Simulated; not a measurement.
# Rb6I2O2, a composed functional: a self-consistent calculation at fixed positions

Program: an electronic-structure code (development build), plane waves with its own PAW datasets. The cell is a known structure type with other elements put in, then strained and with its atoms displaced. It was generated, and needn't be a real material.

## Input

Lengths are in Å, energies in eV and positions fractional. Keys for the starting density, mixing and convergence are left out.

```yaml
crystal:
  lattice:
    - [3.968515, 6.905077, 0.036701]
    - [-3.778159, 6.795175, 0.021774]
    - [0.013284, 0.030044, 7.003439]
  atoms:
    - { symbol: Rb, position: [0.163459, 0.155421, 0.25514] }
    - { symbol: Rb, position: [0.835744, 0.324899, 0.749088] }
    - { symbol: Rb, position: [0.684868, 0.14813, 0.247588] }
    - { symbol: Rb, position: [0.840495, 0.833479, 0.748921] }
    - { symbol: Rb, position: [0.152366, 0.681352, 0.246267] }
    - { symbol: Rb, position: [0.320729, 0.836204, 0.751378] }
    - { symbol: I, position: [0.672425, 0.658118, 0.246769] }
    - { symbol: I, position: [0.333273, 0.331195, 0.749936] }
    - { symbol: O, position: [0.002168, 0.99957, 0.999231] }
    - { symbol: O, position: [0.006522, 0.003442, 0.500873] }
kpoints:
  mp_grid: { grid: [3, 3, 3], shift: [0.0, 0.0, 0.5] }
magnetization:
  spin_polarized: false
scf:
  occupations: { method: fermi_dirac, width: 0.0425 }
  lower_state_search: "off"
hamiltonian:
  pseudopotentials: { kind: paw }
  xc: { exchange: r2scan, correlation: pbe }
basis:
  ecutwfc: 500
```

## Result

- Free energy: -35866.3192 eV per cell, -3586.6319 eV per atom (its zero depends on the PAW datasets)
- Energy extrapolated to zero smearing: -35866.3192 eV per cell
- Valence electrons: 100
- k-points at the start of the run: 14
- Spin: not polarised

Electrons near each atom are the smooth valence density's integral over a sphere (radii in Å: Rb 1.40, I 1.40, O 0.95). The spheres may overlap, only waves up to 11 Å⁻¹ are summed, and the values aren't ionic charges.

| Atom | Electrons |
|---|---|
| Rb 1 | 7.50 |
| Rb 2 | 7.50 |
| Rb 3 | 7.49 |
| Rb 4 | 7.48 |
| Rb 5 | 7.50 |
| Rb 6 | 7.49 |
| I 7 | 15.12 |
| I 8 | 15.12 |
| O 9 | 5.56 |
| O 10 | 5.56 |

Long-wave Fourier components of the smooth valence density, as its integral over the cell times exp(-iG·r), in electrons:

| h k l | d, Å | Re | Im |
|---|---|---|---|
| 0 0 1 | 7.003 | 0.33 | 0.07 |
| 1 1 0 | 6.848 | 6.12 | -0.48 |
| 1 0 0 | 6.824 | 7.39 | 0.22 |
| 0 1 0 | 6.662 | 6.26 | 0.14 |
| 1 1 1 | 4.917 | -13.5 | 0.39 |
| 1 0 1 | 4.906 | 14.0 | -0.42 |
| 1 1 -1 | 4.876 | 13.7 | 0.41 |
| 1 0 -1 | 4.869 | -14.5 | 1.30 |
| 0 1 1 | 4.829 | 13.4 | 0.37 |
| 0 1 -1 | 4.824 | -13.9 | 0.93 |
| 2 1 0 | 3.982 | 25.0 | -0.39 |
| 1 2 0 | 3.885 | 24.6 | 1.01 |
| 1 -1 0 | 3.872 | 24.7 | -1.87 |
| 0 0 2 | 3.502 | -42.4 | -0.58 |

This state isn't known to be the ground state.
